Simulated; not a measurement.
# Pb2Tl4O8, r2SCAN: a self-consistent calculation at fixed positions

Program: an electronic-structure code (development build), plane waves with its own PAW datasets. The cell is a known structure type with other elements put in, then strained and with its atoms displaced. It was generated, and needn't be a real material.

## Input

Lengths are in Å, energies in eV and positions fractional. Keys for the starting density, mixing and convergence are left out.

```yaml
crystal:
  lattice:
    - [6.534555, 0.018673, -0.02454]
    - [-3.011573, 6.569918, -0.043296]
    - [-1.936287, -1.81173, 5.367662]
  atoms:
    - { symbol: Pb, position: [0.746856, 0.864031, 0.16285] }
    - { symbol: Pb, position: [0.274834, 0.155216, 0.876497] }
    - { symbol: Tl, position: [0.991002, 0.480387, 0.508866] }
    - { symbol: Tl, position: [0.495784, 0.990368, 0.454621] }
    - { symbol: Tl, position: [0.026389, 0.518306, 0.012393] }
    - { symbol: Tl, position: [0.504467, 0.526917, 0.501613] }
    - { symbol: O, position: [0.60702, 0.283849, 0.338686] }
    - { symbol: O, position: [0.426814, 0.732137, 0.679571] }
    - { symbol: O, position: [0.386603, 0.531057, 0.138974] }
    - { symbol: O, position: [0.665805, 0.500615, 0.86704] }
    - { symbol: O, position: [0.163659, 0.867294, 0.175359] }
    - { symbol: O, position: [0.840357, 0.168097, 0.811712] }
    - { symbol: O, position: [0.103586, 0.2661, 0.494224] }
    - { symbol: O, position: [0.900585, 0.752635, 0.546388] }
kpoints:
  mp_grid: { grid: [4, 3, 4], shift: [0.5, 0.0, 0.5] }
magnetization:
  spin_polarized: false
scf:
  occupations: { method: fermi_dirac }
  lower_state_search: "off"
hamiltonian:
  pseudopotentials: { kind: paw }
  xc: r2scan
basis:
  ecutwfc: 500
```

## Result

- Free energy: -74211.2279 eV per cell, -5300.8020 eV per atom (its zero depends on the PAW datasets)
- Energy extrapolated to zero smearing: -74211.2264 eV per cell
- Valence electrons: 128
- k-points at the start of the run: 24
- Spin: not polarised

Electrons near each atom are the smooth valence density's integral over a sphere (radii in Å: Pb 1.40, Tl 1.40, O 0.95). The spheres may overlap, only waves up to 11 Å⁻¹ are summed, and the values aren't ionic charges.

| Atom | Electrons |
|---|---|
| Pb 1 | 11.74 |
| Pb 2 | 11.70 |
| Tl 3 | 11.54 |
| Tl 4 | 11.41 |
| Tl 5 | 11.35 |
| Tl 6 | 11.54 |
| O 7 | 5.66 |
| O 8 | 5.61 |
| O 9 | 5.64 |
| O 10 | 5.58 |
| O 11 | 5.63 |
| O 12 | 5.52 |
| O 13 | 5.63 |
| O 14 | 5.54 |

Long-wave Fourier components of the smooth valence density, as its integral over the cell times exp(-iG·r), in electrons:

| h k l | d, Å | Re | Im |
|---|---|---|---|
| 0 1 0 | 6.217 | -14.2 | 2.04 |
| 1 -1 0 | 5.682 | -0.38 | 2.63 |
| 1 0 0 | 5.368 | -3.63 | 1.11 |
| 0 0 1 | 5.345 | -10.9 | -2.80 |
| 1 0 -1 | 5.020 | 6.00 | -7.36 |
| 0 1 -1 | 4.928 | -5.70 | 4.08 |
| 1 -1 -1 | 4.240 | 6.08 | -5.44 |
| 1 1 -1 | 3.640 | -14.9 | 4.25 |
| 1 -1 1 | 3.620 | 6.60 | -2.48 |
| 1 -2 0 | 3.558 | 4.16 | -4.80 |
| 0 1 1 | 3.523 | 12.4 | -4.21 |
| 1 1 0 | 3.330 | -12.0 | -3.07 |
| 0 2 -1 | 3.176 | -19.0 | 1.32 |
| 1 0 1 | 3.166 | 10.5 | -0.47 |

This state isn't known to be the ground state.
